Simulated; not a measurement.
# Te2Ag2Bi2F, PBE with spin-orbit coupling: a self-consistent calculation at fixed positions

Program: an electronic-structure code (development build), plane waves with its own PAW datasets. The cell is a crystal's, with a point defect. It was generated, and needn't be a real material.

## Input

Lengths are in Å, energies in eV and positions fractional. Keys for the starting density, mixing and convergence are left out.

```yaml
crystal:
  lattice:
    - [6.195219, 3.692306, 0.024171]
    - [-1.992566, 3.56672, 0.063591]
    - [-0.030998, 0.097585, 6.482944]
  atoms:
    - { symbol: Te, position: [0.353486, 0.0172, 0.43863] }
    - { symbol: Te, position: [0.859173, 0.498531, 0.383131] }
    - { symbol: Ag, position: [0.153663, 0.5246, 0.67659] }
    - { symbol: Ag, position: [0.651979, 0.16601, 0.728474] }
    - { symbol: Bi, position: [0.001754, 0.06629, 0.030069] }
    - { symbol: Bi, position: [0.559202, 0.54512, 0.02161] }
    - { symbol: F, position: [0.162772, 0.542555, 0.221076] }
kpoints:
  mp_grid: { grid: [3, 5, 3], shift: [0.5, 0.5, 0.0] }
magnetization:
  noncollinear: true
  spin_orbit: true
scf:
  occupations: { method: fermi_dirac }
hamiltonian:
  pseudopotentials: { kind: paw_fr }
  xc: pbe
basis:
  ecutwfc: 420
```

## Result

- Free energy: -54833.8495 eV per cell, -7833.4071 eV per atom (its zero depends on the PAW datasets)
- Energy extrapolated to zero smearing: -54833.7654 eV per cell
- Valence electrons: 107
- k-points at the start of the run: 23
- Spin: spinor wavefunctions, with every site's spin moment under 0.01 μB

Electrons near each atom are the smooth valence density's integral over a sphere (radii in Å: Te 1.40, Ag 1.40, Bi 1.40, F 0.96). The spheres may overlap, only waves up to 11 Å⁻¹ are summed, and the values aren't ionic charges.

| Atom | Electrons |
|---|---|
| Te 1 | 13.95 |
| Te 2 | 13.97 |
| Ag 3 | 17.94 |
| Ag 4 | 18.04 |
| Bi 5 | 12.69 |
| Bi 6 | 12.79 |
| F 7 | 6.65 |

Long-wave Fourier components of the smooth valence density, as its integral over the cell times exp(-iG·r), in electrons:

| h k l | d, Å | Re | Im |
|---|---|---|---|
| 1 0 0 | 7.209 | 4.61 | -1.56 |
| 0 0 1 | 6.481 | -7.04 | 7.19 |
| 1 0 1 | 4.834 | -3.58 | 1.73 |
| 1 0 -1 | 4.805 | 2.82 | 16.6 |
| 0 1 0 | 4.082 | -13.7 | -11.7 |
| 2 0 0 | 3.605 | -1.20 | -17.4 |
| 1 1 0 | 3.596 | -0.16 | 5.51 |
| 1 -1 0 | 3.511 | -22.5 | -1.46 |
| 0 1 1 | 3.503 | 12.4 | 3.86 |
| 0 1 -1 | 3.407 | -8.85 | -1.91 |
| 0 0 2 | 3.240 | -1.91 | -4.69 |
| 1 1 1 | 3.185 | 0.16 | 4.09 |
| 2 0 1 | 3.158 | 47.6 | -21.4 |
| 2 0 -1 | 3.142 | -7.28 | -9.40 |

This state isn't known to be the ground state.
